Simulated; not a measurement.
# Os2Si2Sm, PBE +U: a self-consistent calculation at fixed positions

Program: an electronic-structure code (development build), plane waves with its own PAW datasets. The cell is strained, with displaced atoms. It was generated, and needn't be a real material.

## Input

Lengths are in Å, energies in eV and positions fractional. Keys for the starting density, mixing and convergence are left out.

```yaml
crystal:
  lattice:
    - [-0.000369, 4.122082, 0.017164]
    - [4.131844, -0.000369, -0.007735]
    - [2.074884, 2.040561, -4.880649]
  atoms:
    - { symbol: Os, position: [0.769493, 0.257324, 0.500854], spin: 2.0 }
    - { symbol: Os, position: [0.286541, 0.786048, 0.489747], spin: 2.0 }
    - { symbol: Si, position: [0.374105, 0.376434, 0.255394], spin: 0.0 }
    - { symbol: Si, position: [0.626612, 0.631586, 0.775735], spin: 0.0 }
    - { symbol: Sm, position: [0.029821, 0.001918, 0.982201], spin: 5.0 }
kpoints:
  mp_grid: { grid: [5, 5, 4], shift: [0.5, 0.0, 0.5] }
magnetization:
  spin_polarized: true
scf:
  occupations: { method: cold, width: 0.1107 }
hamiltonian:
  pseudopotentials: { kind: paw }
  xc: pbe
  hubbard:
    projectors: all-electron-ortho-atomic
    sites: [{ species: Sm, l: f, u_eff: 3.51 }]
basis:
  ecutwfc: 420
```

## Result

- Free energy: -32286.9197 eV per cell, -6457.3839 eV per atom (its zero depends on the PAW datasets)
- Energy extrapolated to zero smearing: -32286.9214 eV per cell
- Valence electrons: 56
- k-points at the start of the run: 50
- Spin: collinear
- Total spin moment of the cell: about 5.5 μB

Electrons near each atom are the smooth valence density's integral over a sphere (radii in Å: Os 1.40, Si 1.40, Sm 1.40). The spheres may overlap, only waves up to 11 Å⁻¹ are summed, and the values aren't ionic charges. The spin moments are the program's own, from other spheres that don't overlap.

| Atom | Electrons | Spin moment, μB |
|---|---|---|
| Os 1 | 15.11 | -0.04 |
| Os 2 | 15.13 | -0.04 |
| Si 3 | 4.31 | 0.00 |
| Si 4 | 3.98 | 0.00 |
| Sm 5 | 13.78 | 5.35 |

Eigenvalues of the Hubbard occupation matrices (spin up; spin down):

- Sm 5 4f: 0.02 0.38 0.99 0.99 1.00 1.00 1.00; 0.00 0.00 0.00 0.01 0.01 0.01 0.01

Long-wave Fourier components of the smooth valence density, as the integral over the cell of the density times exp(-iG·r), in electrons:

| h k l | d, Å | Re | Im |
|---|---|---|---|
| 0 0 1 | 4.885 | -13.1 | 0.57 |
| 0 1 1 | 3.811 | 6.54 | 1.55 |
| 1 0 0 | 3.809 | 6.66 | -1.77 |
| 0 1 0 | 3.800 | 10.1 | -0.34 |
| 1 0 1 | 3.787 | 8.19 | -0.57 |
| 1 -1 0 | 2.918 | -7.32 | -0.72 |
| 1 1 1 | 2.918 | -6.44 | 3.96 |
| 1 0 -1 | 2.566 | 9.16 | -2.34 |
| 0 1 2 | 2.562 | 8.21 | 1.35 |
| 0 1 -1 | 2.553 | 6.19 | -0.52 |
| 1 0 2 | 2.545 | 8.22 | 0.09 |
| 1 -1 -1 | 2.515 | 21.6 | -3.01 |
| 1 1 0 | 2.509 | 20.7 | -5.87 |
| 1 1 2 | 2.502 | 21.3 | -3.56 |

This state isn't known to be the ground state. An open f shell has many self-consistent states, and a run often ends in a higher one.
